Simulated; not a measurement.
# S8Ba4Cd4, a composed functional: a self-consistent calculation at fixed positions

Program: an electronic-structure code (development build), plane waves with its own PAW datasets. The cell is strained, with displaced atoms. It was generated, and needn't be a real material.

## Input

Lengths are in Å, energies in eV and positions fractional. Keys for the starting density, mixing and convergence are left out.

```yaml
crystal:
  lattice:
    - [7.118633, -0.019599, 0.108568]
    - [-0.011221, 4.127481, 0.012011]
    - [0.20763, 0.040119, 13.720264]
  atoms:
    - { symbol: S, position: [0.387521, 0.252843, 0.249961] }
    - { symbol: S, position: [0.102561, 0.731104, 0.75763] }
    - { symbol: S, position: [0.86492, 0.209349, 0.240769] }
    - { symbol: S, position: [0.611312, 0.710498, 0.740786] }
    - { symbol: Ba, position: [0.143473, 0.740093, 0.34336] }
    - { symbol: Ba, position: [0.369807, 0.256971, 0.862605] }
    - { symbol: Ba, position: [0.629519, 0.726927, 0.139944] }
    - { symbol: Ba, position: [0.842945, 0.242735, 0.64314] }
    - { symbol: S, position: [0.233727, 0.765469, 0.015772] }
    - { symbol: S, position: [0.269908, 0.23755, 0.527897] }
    - { symbol: S, position: [0.740885, 0.744581, 0.495116] }
    - { symbol: S, position: [0.764419, 0.228927, 0.967002] }
    - { symbol: Cd, position: [0.113069, 0.247944, 0.105931] }
    - { symbol: Cd, position: [0.364654, 0.766644, 0.614962] }
    - { symbol: Cd, position: [0.605333, 0.246665, 0.39196] }
    - { symbol: Cd, position: [0.8952, 0.763399, 0.889382] }
kpoints:
  mp_grid: { grid: [3, 4, 2], shift: [0.0, 0.0, 0.5] }
magnetization:
  spin_polarized: false
scf:
  occupations: { method: fermi_dirac }
  lower_state_search: "off"
hamiltonian:
  pseudopotentials: { kind: paw }
  xc: { exchange: { pbe: 0.77, slater: 0.23 }, correlation: pbe }
basis:
  ecutwfc: 420
```

## Result

- Free energy: -63571.4067 eV per cell, -3973.2129 eV per atom (its zero depends on the PAW datasets)
- Energy extrapolated to zero smearing: -63571.4065 eV per cell
- Valence electrons: 168
- k-points at the start of the run: 12
- Spin: not polarised

Electrons near each atom are the smooth valence density's integral over a sphere (radii in Å: S 1.32, Ba 1.40, Cd 1.40). The spheres may overlap, only waves up to 11 Å⁻¹ are summed, and the values aren't ionic charges.

| Atom | Electrons |
|---|---|
| S 1 | 5.41 |
| S 2 | 5.44 |
| S 3 | 5.36 |
| S 4 | 5.41 |
| Ba 5 | 7.38 |
| Ba 6 | 7.39 |
| Ba 7 | 7.40 |
| Ba 8 | 7.43 |
| S 9 | 5.34 |
| S 10 | 5.33 |
| S 11 | 5.27 |
| S 12 | 5.36 |
| Cd 13 | 18.73 |
| Cd 14 | 18.80 |
| Cd 15 | 18.64 |
| Cd 16 | 18.90 |

Long-wave Fourier components of the smooth valence density, as the integral over the cell of the density times exp(-iG·r), in electrons:

| h k l | d, Å | Re | Im |
|---|---|---|---|
| 0 0 1 | 13.715 | 1.74 | 2.05 |
| 1 0 0 | 7.116 | -0.02 | -1.99 |
| 0 0 2 | 6.858 | 5.39 | -1.56 |
| 1 0 1 | 6.396 | 32.2 | 1.55 |
| 1 0 -1 | 6.239 | 32.3 | -2.08 |
| 1 0 2 | 5.015 | -27.4 | -0.54 |
| 1 0 -2 | 4.865 | 28.9 | 0.22 |
| 0 0 3 | 4.572 | 1.57 | 2.99 |
| 0 1 0 | 4.127 | 3.02 | -0.22 |
| 0 1 1 | 3.959 | -36.8 | 0.43 |
| 0 1 -1 | 3.946 | 36.6 | -0.05 |
| 1 0 3 | 3.901 | -9.89 | -1.44 |
| 1 0 -3 | 3.794 | -11.2 | -5.81 |
| 1 -1 0 | 3.579 | -0.96 | -3.74 |

This state isn't known to be the ground state.
